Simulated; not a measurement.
# S4Cu4Zn4I4, a composed functional +U: a self-consistent calculation at fixed positions

Program: an electronic-structure code (development build), plane waves with its own PAW datasets. The cell is a known structure type with other elements put in, at an estimated volume. It was generated, and needn't be a real material.

## Input

Lengths are in Å, energies in eV and positions fractional. Keys for the starting density, mixing and convergence are left out.

```yaml
crystal:
  lattice:
    - [6.956288, 0.0, 0.0]
    - [0.0, 8.081735, 0.0]
    - [0.0, 0.0, 6.772753]
  atoms:
    - { symbol: S, position: [0.1095, 0.1548, 0.3008] }
    - { symbol: S, position: [0.8905, 0.8452, 0.8008] }
    - { symbol: S, position: [0.3905, 0.6548, 0.8008] }
    - { symbol: S, position: [0.6095, 0.3452, 0.3008] }
    - { symbol: Cu, position: [0.4189, 0.1336, 0.3874] }
    - { symbol: Cu, position: [0.5811, 0.8664, 0.8874] }
    - { symbol: Cu, position: [0.0811, 0.6336, 0.8874] }
    - { symbol: Cu, position: [0.9189, 0.3664, 0.3874] }
    - { symbol: Zn, position: [0.0283, 0.0423, 0.0] }
    - { symbol: Zn, position: [0.9717, 0.9577, 0.5] }
    - { symbol: Zn, position: [0.4717, 0.5423, 0.5] }
    - { symbol: Zn, position: [0.5283, 0.4577, 0.0] }
    - { symbol: I, position: [0.4069, 0.1287, 0.7765] }
    - { symbol: I, position: [0.5931, 0.8713, 0.2765] }
    - { symbol: I, position: [0.0931, 0.6287, 0.2765] }
    - { symbol: I, position: [0.9069, 0.3713, 0.7765] }
kpoints:
  mp_grid: { grid: [3, 3, 3], shift: [0.5, 0.0, 0.0] }
magnetization:
  spin_polarized: false
scf:
  occupations: { method: fermi_dirac }
  lower_state_search: "off"
hamiltonian:
  pseudopotentials: { kind: paw }
  xc:
    exchange: { pbe: { weight: 1.0, kappa: 0.527, mu: 0.1828 } }
    correlation: pbesol
  hubbard:
    projectors: all-electron-ortho-atomic
    sites: [{ species: Cu, l: d, u_eff: 6.55 }]
basis:
  ecutwfc: 420
```

## Result

- Free energy: -73179.4678 eV per cell, -4573.7167 eV per atom (its zero depends on the PAW datasets)
- Energy extrapolated to zero smearing: -73179.4677 eV per cell
- Valence electrons: 216
- k-points at the start of the run: 8
- Spin: not polarised

Electrons near each atom are the smooth valence density's integral over a sphere (radii in Å: S 1.32, Cu 1.40, Zn 1.40, I 1.40). The spheres may overlap, only waves up to 11 Å⁻¹ are summed, and the values aren't ionic charges.

| Atom | Electrons |
|---|---|
| S 1 | 5.45 |
| S 2 | 5.45 |
| S 3 | 5.45 |
| S 4 | 5.45 |
| Cu 5 | 18.78 |
| Cu 6 | 18.78 |
| Cu 7 | 18.78 |
| Cu 8 | 18.78 |
| Zn 9 | 11.13 |
| Zn 10 | 11.13 |
| Zn 11 | 11.13 |
| Zn 12 | 11.13 |
| I 13 | 15.15 |
| I 14 | 15.15 |
| I 15 | 15.15 |
| I 16 | 15.15 |

Eigenvalues of the Hubbard occupation matrices (for one spin):

- Cu 5 3d: 0.99 0.99 0.99 0.99 0.99
- Cu 6 3d: 0.99 0.99 0.99 0.99 0.99
- Cu 7 3d: 0.99 0.99 0.99 0.99 0.99
- Cu 8 3d: 0.99 0.99 0.99 0.99 0.99

Long-wave Fourier components of the smooth valence density, as its integral over the cell times exp(-iG·r), in electrons:

| h k l | d, Å | Re | Im |
|---|---|---|---|
| 1 1 0 | 5.272 | -25.2 | 0.00 |
| 1 -1 0 | 5.272 | -25.2 | 0.00 |
| 0 1 1 | 5.191 | -7.75 | 26.1 |
| 0 1 -1 | 5.191 | 7.75 | 26.1 |
| 1 1 1 | 4.160 | -0.18 | 8.20 |
| 1 1 -1 | 4.160 | 0.18 | 8.20 |
| 1 -1 1 | 4.160 | -0.18 | 8.20 |
| 1 -1 -1 | 4.160 | 0.18 | 8.20 |
| 0 2 0 | 4.041 | 18.1 | 0.00 |
| 1 2 0 | 3.494 | -66.3 | 0.00 |
| 1 -2 0 | 3.494 | 66.3 | 0.00 |
| 2 0 0 | 3.478 | 86.6 | 0.00 |
| 0 0 2 | 3.386 | -7.32 | 82.9 |
| 2 1 0 | 3.195 | 53.9 | 0.00 |

This state isn't known to be the ground state.
